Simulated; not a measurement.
# F6CrHg, r2SCAN +U with spin-orbit coupling: a self-consistent calculation at fixed positions

Program: an electronic-structure code (development build), plane waves with its own PAW datasets. The cell is strained, with displaced atoms. It was generated, and needn't be a real material.

## Input

Lengths are in Å, energies in eV and positions fractional. Keys for the starting density, mixing and convergence are left out.

```yaml
crystal:
  lattice:
    - [5.018342, -0.025069, -0.016734]
    - [-2.530881, 4.328282, -0.022486]
    - [-0.001044, -2.910197, 4.626323]
  atoms:
    - { symbol: F, position: [0.244745, 0.855473, 0.761519] }
    - { symbol: F, position: [0.904565, 0.139122, 0.765358] }
    - { symbol: F, position: [0.615447, 0.554302, 0.787794] }
    - { symbol: F, position: [0.759648, 0.153006, 0.231877] }
    - { symbol: F, position: [0.069961, 0.833594, 0.225731] }
    - { symbol: F, position: [0.373927, 0.451058, 0.200922] }
    - { symbol: Cr, position: [0.980534, 0.987246, 0.999366], spin: 3, spin_axis: [0.99998, -0.005, -0.00333] }
    - { symbol: Hg, position: [0.489034, 0.98865, 0.478357] }
kpoints:
  mp_grid: { grid: [5, 5, 4], shift: [0.0, 0.5, 0.5] }
magnetization:
  noncollinear: true
  spin_orbit: true
scf:
  occupations: { method: fermi_dirac }
hamiltonian:
  pseudopotentials: { kind: paw_fr }
  xc: r2scan
  hubbard:
    projectors: all-electron-ortho-atomic
    sites: [{ species: Cr, l: d, u: 5.06, j: 0.58 }]
basis:
  ecutwfc: 500
```

## Result

- Free energy: -22040.0758 eV per cell, -2755.0095 eV per atom (its zero depends on the PAW datasets)
- Energy extrapolated to zero smearing: -22040.0248 eV per cell
- Valence electrons: 76
- k-points at the start of the run: 100
- Spin: spinor wavefunctions
- Total spin moment of the cell: about (2.0, 0.0, 0.0) μB

Electrons near each atom are the smooth valence density's integral over a sphere (radii in Å: F 0.96, Cr 1.40, Hg 1.40). The spheres may overlap, only waves up to 11 Å⁻¹ are summed, and the values aren't ionic charges. The spin moments are the program's own, under a smooth weight round each atom that overlaps its neighbours', so an atom can show some of a neighbour's spin and they needn't add up to the total.

| Atom | Electrons | Spin moment (x, y, z), μB |
|---|---|---|
| F 1 | 6.72 | -0.01, 0.00, 0.00 |
| F 2 | 6.74 | 0.07, 0.00, 0.00 |
| F 3 | 6.80 | 0.23, 0.00, 0.00 |
| F 4 | 6.77 | 0.07, 0.00, 0.00 |
| F 5 | 6.76 | 0.07, 0.00, 0.00 |
| F 6 | 6.77 | 0.12, 0.00, 0.00 |
| Cr 7 | 14.71 | 2.46, -0.01, -0.01 |
| Hg 8 | 18.60 | -0.28, 0.01, 0.00 |

Eigenvalues of the Hubbard occupation matrices (spin and orbital together):

- Cr 7 3d: 0.07 0.08 0.09 0.19 0.22 0.23 0.25 0.92 0.94 0.97

Long-wave Fourier components of the smooth valence density, as its integral over the cell times exp(-iG·r), in electrons:

| h k l | d, Å | Re | Im |
|---|---|---|---|
| 0 0 1 | 4.605 | 1.70 | -1.87 |
| 1 -1 0 | 4.154 | -1.61 | 0.93 |
| 0 1 -1 | 4.136 | -2.32 | 0.68 |
| 1 0 0 | 4.107 | -2.12 | 0.81 |
| 1 -1 1 | 3.688 | 26.9 | 2.97 |
| 1 0 -1 | 3.684 | 25.2 | 1.01 |
| 0 1 0 | 3.636 | 26.6 | 2.40 |
| 0 1 -2 | 2.716 | 17.5 | -2.47 |
| 1 -1 -1 | 2.705 | 21.2 | -1.54 |
| 1 0 1 | 2.680 | 16.9 | 2.40 |
| 2 -1 0 | 2.509 | 4.37 | 1.45 |
| 1 -2 1 | 2.507 | 4.47 | 0.28 |
| 1 1 -1 | 2.485 | 3.64 | 1.65 |
| 1 0 -2 | 2.341 | -1.69 | 2.49 |

This state isn't known to be the ground state.
